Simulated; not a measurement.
# NbO3K, r2SCANh: a self-consistent calculation at fixed positions

Program: an electronic-structure code (development build), plane waves with its own PAW datasets. The cell is strained, with displaced atoms. It was generated, and needn't be a real material.

## Input

Lengths are in Å, energies in eV and positions fractional. Keys for the starting density, mixing and convergence are left out.

```yaml
crystal:
  lattice:
    - [4.026958, 0.011682, 0.043423]
    - [0.011682, 4.03082, 0.038672]
    - [0.044151, 0.03932, 4.060362]
  atoms:
    - { symbol: Nb, position: [0.519435, 0.476867, 0.490261], spin: 1.0 }
    - { symbol: O, position: [0.531578, 0.520482, 0.031221] }
    - { symbol: K, position: [0.993203, 0.969869, 0.031555] }
    - { symbol: O, position: [0.558201, 0.962484, 0.476865] }
    - { symbol: O, position: [0.952608, 0.516653, 0.544028] }
kpoints:
  mp_grid: { grid: [3, 3, 3], shift: [0, 0, 0] }
magnetization:
  spin_polarized: true
scf:
  occupations: { method: fermi_dirac }
hamiltonian:
  pseudopotentials: { kind: paw }
  xc: r2scanh
basis:
  ecutwfc: 500
```

## Result

The hybrid ran on the mesh above. Its free energy and density were then corrected to a 5×5×5 mesh, by adding the change that an r2SCAN run showed between the two meshes.

- Free energy: -7815.8251 eV per cell, -1563.1650 eV per atom (its zero depends on the PAW datasets)
- Valence electrons: 40
- k-points at the start of the run: 14
- Spin: collinear, with every site's spin moment under 0.01 μB

Electrons near each atom are the smooth valence density's integral over a sphere (radii in Å: Nb 1.40, O 0.95, K 1.40). The spheres may overlap, only waves up to 11 Å⁻¹ are summed, and the values aren't ionic charges.

| Atom | Electrons |
|---|---|
| Nb 1 | 12.15 |
| O 2 | 5.80 |
| K 3 | 7.94 |
| O 4 | 5.79 |
| O 5 | 5.85 |

Long-wave Fourier components of the smooth valence density, as the integral over the cell of the density times exp(-iG·r), in electrons:

| h k l | d, Å | Re | Im |
|---|---|---|---|
| 0 0 1 | 4.059 | -7.36 | -2.17 |
| 0 1 0 | 4.030 | -7.43 | 2.43 |
| 1 0 0 | 4.026 | -7.15 | 5.81 |
| 1 0 1 | 2.890 | 6.89 | -0.50 |
| 0 1 1 | 2.888 | 6.80 | -0.59 |
| 1 1 0 | 2.856 | 6.41 | -0.51 |
| 1 -1 0 | 2.841 | 7.40 | -1.92 |
| 0 1 -1 | 2.833 | 6.14 | 2.33 |
| 1 0 -1 | 2.828 | 6.50 | -4.60 |
| 1 1 1 | 2.368 | 9.71 | -2.38 |
| 1 -1 1 | 2.329 | 9.37 | -2.42 |
| 1 -1 -1 | 2.325 | 8.46 | 2.08 |
| 1 1 -1 | 2.305 | 9.00 | 1.99 |
| 0 0 2 | 2.030 | 15.1 | -2.68 |

This state isn't known to be the ground state.
